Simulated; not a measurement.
# Ba4Sb4Mg2, PBE: a self-consistent calculation at fixed positions

Program: an electronic-structure code (development build), plane waves with its own PAW datasets. The cell is a known structure type with other elements put in, at an estimated volume. It was generated, and needn't be a real material.

## Input

Lengths are in Å, energies in eV and positions fractional. Keys for the starting density, mixing and convergence are left out.

```yaml
crystal:
  lattice:
    - [0.0, 0.0, 6.969887]
    - [7.076843, -3.601213, 3.484943]
    - [7.076843, 3.601213, -3.484943]
  atoms:
    - { symbol: Ba, position: [0.29777, 0.06494, 0.66048] }
    - { symbol: Ba, position: [0.70223, 0.93506, 0.33952] }
    - { symbol: Ba, position: [0.20223, 0.66048, 0.06494] }
    - { symbol: Ba, position: [0.79777, 0.33952, 0.93506] }
    - { symbol: Sb, position: [0.29336, 0.81765, 0.40437] }
    - { symbol: Sb, position: [0.70664, 0.18235, 0.59563] }
    - { symbol: Sb, position: [0.20664, 0.40437, 0.81765] }
    - { symbol: Sb, position: [0.79336, 0.59563, 0.18235] }
    - { symbol: Mg, position: [0.25, 0.5, 0.5] }
    - { symbol: Mg, position: [0.75, 0.5, 0.5] }
kpoints:
  mp_grid: { grid: [4, 3, 3], shift: [0.5, 0.0, 0.0] }
magnetization:
  spin_polarized: false
scf:
  occupations: { method: fermi_dirac }
  lower_state_search: "off"
hamiltonian:
  pseudopotentials: { kind: paw }
  xc: pbe
basis:
  ecutwfc: 420
```

## Result

- Free energy: -53592.9601 eV per cell, -5359.2960 eV per atom (its zero depends on the PAW datasets)
- Energy extrapolated to zero smearing: -53592.9576 eV per cell
- Valence electrons: 120
- k-points at the start of the run: 12
- Spin: not polarised

Electrons near each atom are the smooth valence density's integral over a sphere (radii in Å: Ba 1.40, Sb 1.40, Mg 1.40). The spheres may overlap, only waves up to 11 Å⁻¹ are summed, and the values aren't ionic charges.

| Atom | Electrons |
|---|---|
| Ba 1 | 7.36 |
| Ba 2 | 7.36 |
| Ba 3 | 7.36 |
| Ba 4 | 7.36 |
| Sb 5 | 13.26 |
| Sb 6 | 13.26 |
| Sb 7 | 13.26 |
| Sb 8 | 13.26 |
| Mg 9 | 9.12 |
| Mg 10 | 9.12 |

Long-wave Fourier components of the smooth valence density, as its integral over the cell times exp(-iG·r), in electrons:

| h k l | d, Å | Re | Im |
|---|---|---|---|
| 0 1 1 | 7.077 | 23.0 | 0.00 |
| 0 0 1 | 6.419 | -23.2 | 0.00 |
| 0 1 0 | 6.419 | -23.2 | 0.00 |
| 1 0 -2 | 4.088 | -22.3 | 0.00 |
| 1 1 1 | 4.088 | -22.3 | 0.00 |
| 1 2 0 | 4.088 | 22.3 | 0.00 |
| 1 -1 -1 | 4.088 | 22.3 | 0.00 |
| 0 1 2 | 3.947 | -14.9 | 0.00 |
| 0 2 1 | 3.947 | -14.9 | 0.00 |
| 0 1 -1 | 3.601 | -35.0 | 0.00 |
| 0 2 2 | 3.538 | -39.9 | 0.00 |
| 2 1 -1 | 3.485 | 42.6 | 0.00 |
| 0 0 2 | 3.210 | 10.8 | 0.00 |
| 0 2 0 | 3.210 | 10.8 | 0.00 |

This state isn't known to be the ground state.
